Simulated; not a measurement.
# B3O6, r2SCAN: a self-consistent calculation at fixed positions

Program: an electronic-structure code (development build), plane waves with its own PAW datasets. The cell is a crystal's, with a point defect. It was generated, and needn't be a real material.

## Input

Lengths are in Å, energies in eV and positions fractional. Keys for the starting density, mixing and convergence are left out.

```yaml
crystal:
  lattice:
    - [3.468775, 2.421872, -0.033921]
    - [3.505404, -2.474077, -0.014076]
    - [1.759671, 0.012057, -6.224943]
  atoms:
    - { symbol: B, position: [0.70232, 0.300852, 0.482844] }
    - { symbol: B, position: [0.314699, 0.196689, 0.315602] }
    - { symbol: B, position: [0.790651, 0.695968, 0.697144] }
    - { symbol: O, position: [0.390952, 0.312565, 0.446532] }
    - { symbol: O, position: [0.670438, 0.613864, 0.546502] }
    - { symbol: O, position: [0.498628, 0.084219, 0.118424] }
    - { symbol: O, position: [0.924828, 0.481946, 0.883445] }
    - { symbol: O, position: [0.781617, 0.032526, 0.679718] }
    - { symbol: O, position: [0.974586, 0.194799, 0.310305] }
kpoints:
  mp_grid: { grid: [5, 5, 3], shift: [0.5, 0.0, 0.0] }
magnetization:
  spin_polarized: false
scf:
  occupations: { method: fermi_dirac, width: 0.0284 }
  lower_state_search: "off"
hamiltonian:
  pseudopotentials: { kind: paw }
  xc: r2scan
total_charge: -2
basis:
  ecutwfc: 500
```

## Result

- Free energy: -3876.4369 eV per cell, -430.7152 eV per atom (its zero depends on the PAW datasets)
- Energy extrapolated to zero smearing: -3876.4252 eV per cell
- Valence electrons: 47
- k-points at the start of the run: 38
- Spin: not polarised

Electrons near each atom are the smooth valence density's integral over a sphere (radii in Å: B 1.15, O 0.95). The spheres may overlap, only waves up to 11 Å⁻¹ are summed, and the values aren't ionic charges.

| Atom | Electrons |
|---|---|
| B 1 | 5.51 |
| B 2 | 5.72 |
| B 3 | 5.08 |
| O 4 | 6.29 |
| O 5 | 6.11 |
| O 6 | 5.71 |
| O 7 | 5.69 |
| O 8 | 6.00 |
| O 9 | 6.03 |

Long-wave Fourier components of the smooth valence density, as its integral over the cell times exp(-iG·r), in electrons:

| h k l | d, Å | Re | Im |
|---|---|---|---|
| 0 0 1 | 6.213 | -10.7 | -0.58 |
| 0 1 0 | 3.984 | -0.18 | -12.2 |
| 1 0 0 | 3.921 | -1.55 | 11.2 |
| 0 1 1 | 3.626 | -7.41 | -2.17 |
| 1 0 1 | 3.603 | -6.11 | 0.99 |
| 1 1 1 | 3.365 | -7.32 | -0.70 |
| 1 1 0 | 3.349 | -7.81 | -0.16 |
| 0 1 -1 | 3.135 | 11.4 | 6.56 |
| 0 0 2 | 3.106 | 1.47 | 0.34 |
| 1 0 -1 | 3.088 | 12.4 | -6.62 |
| 1 1 2 | 2.680 | 2.34 | -0.05 |
| 1 0 2 | 2.665 | -2.39 | 7.45 |
| 0 1 2 | 2.664 | -2.12 | -7.20 |
| 1 1 -1 | 2.655 | -3.53 | -0.11 |

This state isn't known to be the ground state.
